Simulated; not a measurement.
# SLi2, a composed functional: a self-consistent calculation at fixed positions

Program: an electronic-structure code (development build), plane waves with its own PAW datasets. The cell is a known structure type with other elements put in, then strained and with its atoms displaced. It was generated, and needn't be a real material.

## Input

Lengths are in Å, energies in eV and positions fractional. Keys for the starting density, mixing and convergence are left out.

```yaml
crystal:
  lattice:
    - [-0.013855, 2.849342, 2.845067]
    - [2.860062, -0.01632, 2.847533]
    - [2.857151, 2.848896, -0.013408]
  atoms:
    - { symbol: S, position: [0.023888, 0.988329, 0.010259] }
    - { symbol: Li, position: [0.272828, 0.232738, 0.227258] }
    - { symbol: Li, position: [0.757716, 0.756881, 0.734637] }
kpoints:
  mp_grid: { grid: [3, 3, 3], shift: [0, 0, 0] }
magnetization:
  spin_polarized: false
scf:
  occupations: { method: methfessel_paxton, width: 0.1579 }
hamiltonian:
  pseudopotentials: { kind: paw }
  xc: { exchange: pbesol, correlation: pbesol, exx: { coeff: 0.424 } }
basis:
  ecutwfc: 420
```

## Result

The hybrid ran on the mesh above. Its free energy and density were then corrected to a 5×5×5 mesh, by adding the change that a PBEsol run showed between the two meshes.

- Free energy: -1307.0640 eV per cell, -435.6880 eV per atom (its zero depends on the PAW datasets)
- Valence electrons: 12
- k-points at the start of the run: 14
- Spin: not polarised

Electrons near each atom are the smooth valence density's integral over a sphere (radii in Å: S 1.32, Li 1.40). The spheres may overlap, only waves up to 11 Å⁻¹ are summed, and the values aren't ionic charges.

| Atom | Electrons |
|---|---|
| S 1 | 5.43 |
| Li 2 | 2.89 |
| Li 3 | 2.87 |

Long-wave Fourier components of the smooth valence density, as its integral over the cell times exp(-iG·r), in electrons:

| h k l | d, Å | Re | Im |
|---|---|---|---|
| 0 1 0 | 3.309 | 3.47 | 0.24 |
| 1 0 0 | 3.305 | 2.96 | -0.46 |
| 0 0 1 | 3.305 | 3.26 | -0.21 |
| 1 1 1 | 3.284 | 2.91 | -0.47 |
| 0 1 1 | 2.865 | -1.09 | -0.53 |
| 1 0 1 | 2.857 | -1.22 | -0.62 |
| 1 1 0 | 2.853 | -1.16 | 0.04 |
| 1 -1 0 | 2.029 | 3.75 | -0.56 |
| 1 0 -1 | 2.026 | 3.71 | -0.71 |
| 0 1 -1 | 2.025 | 3.79 | -0.15 |
| 1 2 1 | 2.018 | 3.74 | 0.21 |
| 1 1 2 | 2.017 | 3.70 | 0.37 |
| 2 1 1 | 2.013 | 3.72 | -0.34 |
| 1 -1 -1 | 1.730 | 0.61 | -0.12 |

This state isn't known to be the ground state.
